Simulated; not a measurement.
# Mg2Mo2N4ClLuO4Bi2, BLYP: a self-consistent calculation at fixed positions

Program: an electronic-structure code (development build), plane waves with its own PAW datasets. The cell is a stack of two films. It was generated, and needn't be a real material.

## Input

Lengths are in Å, energies in eV and positions fractional. Keys for the starting density, mixing and convergence are left out.

```yaml
crystal:
  lattice:
    - [3.333426, -0.010481, 0.006607]
    - [-0.030203, 9.601889, 0.065237]
    - [0.01366, 0.046804, 7.164397]
  atoms:
    - { symbol: Mg, position: [0.211123, 0.655874, 0.052881] }
    - { symbol: Mg, position: [0.214132, 0.168477, 0.064267] }
    - { symbol: Mo, position: [0.709779, 0.404281, 0.178716] }
    - { symbol: Mo, position: [0.202637, 0.884801, 0.295448] }
    - { symbol: "N", position: [0.685752, 0.795536, 0.139937] }
    - { symbol: "N", position: [0.224667, 0.279564, 0.292174] }
    - { symbol: "N", position: [0.66365, 0.01463, 0.200733] }
    - { symbol: "N", position: [0.255397, 0.514639, 0.290249] }
    - { symbol: Cl, position: [0.494379, 0.156684, 0.4937] }
    - { symbol: Lu, position: [0.51611, 0.633888, 0.495424] }
    - { symbol: O, position: [0.518284, 0.494897, 0.777953] }
    - { symbol: O, position: [0.035132, 0.48196, 0.455699] }
    - { symbol: O, position: [0.570019, 0.782385, 0.771539] }
    - { symbol: O, position: [0.013047, 0.797798, 0.479039] }
    - { symbol: Bi, position: [0.987694, 0.347986, 0.790301] }
    - { symbol: Bi, position: [0.047093, 0.917, 0.792412] }
kpoints:
  mp_grid: { grid: [5, 2, 3], shift: [0.5, 0.0, 0.5] }
magnetization:
  spin_polarized: false
scf:
  occupations: { method: cold, width: 0.0131 }
  lower_state_search: "off"
hamiltonian:
  pseudopotentials: { kind: paw }
  xc: blyp
basis:
  ecutwfc: 420
```

## Result

- Free energy: -58294.1282 eV per cell, -3643.3830 eV per atom (its zero depends on the PAW datasets)
- Energy extrapolated to zero smearing: -58294.1282 eV per cell
- Valence electrons: 154
- k-points at the start of the run: 16
- Spin: not polarised

Electrons near each atom are the smooth valence density's integral over a sphere (radii in Å: Mg 1.40, Mo 1.40, N 1.02, Cl 1.28, Lu 1.40, O 0.95, Bi 1.40). The spheres may overlap, only waves up to 11 Å⁻¹ are summed, and the values aren't ionic charges.

| Atom | Electrons |
|---|---|
| Mg 1 | 9.10 |
| Mg 2 | 9.34 |
| Mo 3 | 12.75 |
| Mo 4 | 13.56 |
| N 5 | 4.76 |
| N 6 | 4.76 |
| N 7 | 4.68 |
| N 8 | 5.32 |
| Cl 9 | 6.17 |
| Lu 10 | 23.26 |
| O 11 | 5.67 |
| O 12 | 5.85 |
| O 13 | 5.72 |
| O 14 | 5.99 |
| Bi 15 | 12.94 |
| Bi 16 | 12.90 |

Long-wave Fourier components of the smooth valence density, as its integral over the cell times exp(-iG·r), in electrons:

| h k l | d, Å | Re | Im |
|---|---|---|---|
| 0 1 0 | 9.601 | -18.1 | 19.0 |
| 0 0 1 | 7.164 | -10.7 | -13.5 |
| 0 1 1 | 5.779 | 10.8 | -17.2 |
| 0 1 -1 | 5.705 | 12.2 | -18.4 |
| 0 2 0 | 4.801 | -3.04 | 9.17 |
| 0 2 1 | 4.013 | -8.27 | 12.7 |
| 0 2 -1 | 3.964 | 3.76 | 15.7 |
| 0 0 2 | 3.582 | -5.86 | 2.44 |
| 0 1 2 | 3.371 | -16.4 | 14.3 |
| 0 1 -2 | 3.341 | -8.10 | 12.2 |
| 1 0 0 | 3.333 | -4.02 | -13.8 |
| 0 3 0 | 3.200 | 0.20 | 8.20 |
| 1 -1 0 | 3.155 | 11.9 | 5.46 |
| 1 1 0 | 3.143 | 15.5 | -18.8 |

This state isn't known to be the ground state.
